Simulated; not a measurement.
# Zn2V4O8, PBE +U: a self-consistent calculation at fixed positions

Program: an electronic-structure code (development build), plane waves with its own PAW datasets. The cell is a known structure type with other elements put in, at an estimated volume. It was generated, and needn't be a real material.

## Input

Lengths are in Å, energies in eV and positions fractional. Keys for the starting density, mixing and convergence are left out.

```yaml
crystal:
  lattice:
    - [0.0, 4.19895351, 4.19895351]
    - [4.19895351, 0.0, 4.19895351]
    - [4.19895351, 4.19895351, 0.0]
  atoms:
    - { symbol: Zn, position: [0.125, 0.125, 0.125] }
    - { symbol: Zn, position: [0.875, 0.875, 0.875] }
    - { symbol: V, position: [0.5, 0.5, 0.5], spin: 2.0 }
    - { symbol: V, position: [0.0, 0.5, 0.5], spin: 2.0 }
    - { symbol: V, position: [0.5, 0.5, 0.0], spin: -2.0 }
    - { symbol: V, position: [0.5, 0.0, 0.5], spin: -2.0 }
    - { symbol: O, position: [0.2662, 0.2662, 0.2662] }
    - { symbol: O, position: [0.2986, 0.7338, 0.7338] }
    - { symbol: O, position: [0.2662, 0.2662, 0.7014] }
    - { symbol: O, position: [0.7338, 0.2986, 0.7338] }
    - { symbol: O, position: [0.7014, 0.2662, 0.2662] }
    - { symbol: O, position: [0.7338, 0.7338, 0.7338] }
    - { symbol: O, position: [0.2662, 0.7014, 0.2662] }
    - { symbol: O, position: [0.7338, 0.7338, 0.2986] }
kpoints:
  mp_grid: { grid: [4, 4, 4], shift: [0.0, 0.0, 0.0] }
magnetization:
  spin_polarized: true
scf:
  occupations: { method: fermi_dirac }
hamiltonian:
  pseudopotentials: { kind: paw }
  xc: pbe
  hubbard:
    projectors: all-electron-ortho-atomic
    sites:
      - { species: V, l: d, u_eff: 4.45 }
      - { species: O, l: p, u_eff: 3.78 }
basis:
  ecutwfc: 420
```

## Result

- Free energy: -22813.5379 eV per cell, -1629.5384 eV per atom (its zero depends on the PAW datasets)
- Energy extrapolated to zero smearing: -22813.5379 eV per cell
- Valence electrons: 124
- k-points at the start of the run: 36 (the crystal's symmetry wasn't imposed)
- Spin: collinear
- Total spin moment of the cell: about 0.0 μB

Electrons near each atom are the smooth valence density's integral over a sphere (radii in Å: Zn 1.40, V 1.40, O 0.95). The spheres may overlap, only waves up to 11 Å⁻¹ are summed, and the values aren't ionic charges. The spin moments are the program's own, from other spheres that don't overlap.

| Atom | Electrons | Spin moment, μB |
|---|---|---|
| Zn 1 | 11.42 | 0.00 |
| Zn 2 | 11.42 | 0.00 |
| V 3 | 13.02 | 1.52 |
| V 4 | 13.02 | 1.52 |
| V 5 | 13.02 | -1.52 |
| V 6 | 13.02 | -1.52 |
| O 7 | 5.87 | 0.01 |
| O 8 | 5.87 | -0.01 |
| O 9 | 5.87 | -0.01 |
| O 10 | 5.87 | 0.01 |
| O 11 | 5.87 | -0.01 |
| O 12 | 5.87 | 0.01 |
| O 13 | 5.87 | 0.01 |
| O 14 | 5.87 | -0.01 |

Long-wave Fourier components of the smooth valence density, as its integral over the cell times exp(-iG·r), in electrons:

| h k l | d, Å | Re | Im |
|---|---|---|---|
| 0 0 1 | 4.848 | -13.3 | 0.00 |
| 0 1 0 | 4.848 | -13.3 | 0.00 |
| 1 0 0 | 4.848 | -13.3 | 0.00 |
| 1 1 1 | 4.848 | 13.3 | 0.00 |
| 0 1 -1 | 2.969 | 18.2 | 0.00 |
| 1 0 -1 | 2.969 | 18.2 | 0.00 |
| 1 1 2 | 2.969 | -18.3 | 0.00 |
| 1 -1 0 | 2.969 | 18.3 | 0.00 |
| 1 2 1 | 2.969 | -18.2 | 0.00 |
| 2 1 1 | 2.969 | -18.2 | 0.00 |
| 1 1 -1 | 2.532 | 23.5 | 0.00 |
| 1 2 0 | 2.532 | -23.5 | 0.00 |
| 2 1 0 | 2.532 | -23.5 | 0.00 |
| 2 2 1 | 2.532 | -23.5 | 0.00 |

This state isn't known to be the ground state.
